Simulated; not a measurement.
# KCd4P3, a composed functional: a self-consistent calculation at fixed positions

Program: an electronic-structure code (development build), plane waves with its own PAW datasets. The cell is a known structure type with other elements put in, at an estimated volume, with no exact symmetry. It was generated, and needn't be a real material.

## Input

Lengths are in Å, energies in eV and positions fractional. Keys for the starting density, mixing and convergence are left out.

```yaml
crystal:
  lattice:
    - [4.19213595, -0.02218157, 0.06476321]
    - [-2.11527837, 3.61050685, 0.02206421]
    - [-1.92702338, 1.38121301, 11.75659943]
  atoms:
    - { symbol: K, position: [0.546708, 0.536416, 0.498775] }
    - { symbol: Cd, position: [0.092607, 0.899142, 0.266421] }
    - { symbol: Cd, position: [0.899279, 0.130265, 0.729434] }
    - { symbol: Cd, position: [0.322257, 0.707412, 0.906069] }
    - { symbol: Cd, position: [0.723491, 0.310105, 0.096537] }
    - { symbol: P, position: [0.228114, 0.793422, 0.672674] }
    - { symbol: P, position: [0.780047, 0.252864, 0.300328] }
    - { symbol: P, position: [0.976669, 0.979835, 0.999029] }
kpoints:
  mp_grid: { grid: [5, 5, 2], shift: [0.0, 0.0, 0.0] }
magnetization:
  spin_polarized: false
scf:
  occupations: { method: fermi_dirac, width: 0.0345 }
  lower_state_search: "off"
hamiltonian:
  pseudopotentials: { kind: paw }
  xc:
    exchange: { pbe: { weight: 1.0, kappa: 1.145, mu: 0.1911 } }
    correlation: lyp
basis:
  ecutwfc: 420
```

## Result

- Free energy: -36721.5085 eV per cell, -4590.1886 eV per atom (its zero depends on the PAW datasets)
- Energy extrapolated to zero smearing: -36721.5074 eV per cell
- Valence electrons: 104
- k-points at the start of the run: 26
- Spin: not polarised

Electrons near each atom are the smooth valence density's integral over a sphere (radii in Å: K 1.40, Cd 1.40, P 1.39). The spheres may overlap, only waves up to 11 Å⁻¹ are summed, and the values aren't ionic charges.

| Atom | Electrons |
|---|---|
| K 1 | 7.89 |
| Cd 2 | 19.02 |
| Cd 3 | 18.94 |
| Cd 4 | 18.80 |
| Cd 5 | 18.92 |
| P 6 | 4.64 |
| P 7 | 4.84 |
| P 8 | 4.63 |

Long-wave Fourier components of the smooth valence density, as its integral over the cell times exp(-iG·r), in electrons:

| h k l | d, Å | Re | Im |
|---|---|---|---|
| 0 0 1 | 11.763 | 20.0 | -0.65 |
| 0 0 2 | 5.881 | -15.7 | -1.91 |
| 0 0 3 | 3.921 | 5.73 | 1.86 |
| 1 -1 -1 | 3.616 | 15.3 | 4.22 |
| 1 0 0 | 3.600 | 13.3 | 4.00 |
| 1 -1 0 | 3.572 | -13.5 | 2.05 |
| 0 1 0 | 3.569 | 10.3 | 0.01 |
| 0 1 1 | 3.546 | -3.38 | -0.49 |
| 1 0 -1 | 3.502 | -6.01 | 2.50 |
| 1 0 1 | 3.385 | 0.64 | -2.97 |
| 1 -1 -2 | 3.351 | 6.21 | -2.34 |
| 0 1 -1 | 3.297 | -2.11 | -0.02 |
| 1 -1 1 | 3.250 | -56.5 | 0.02 |
| 0 1 2 | 3.245 | -53.4 | 5.21 |

This state isn't known to be the ground state.
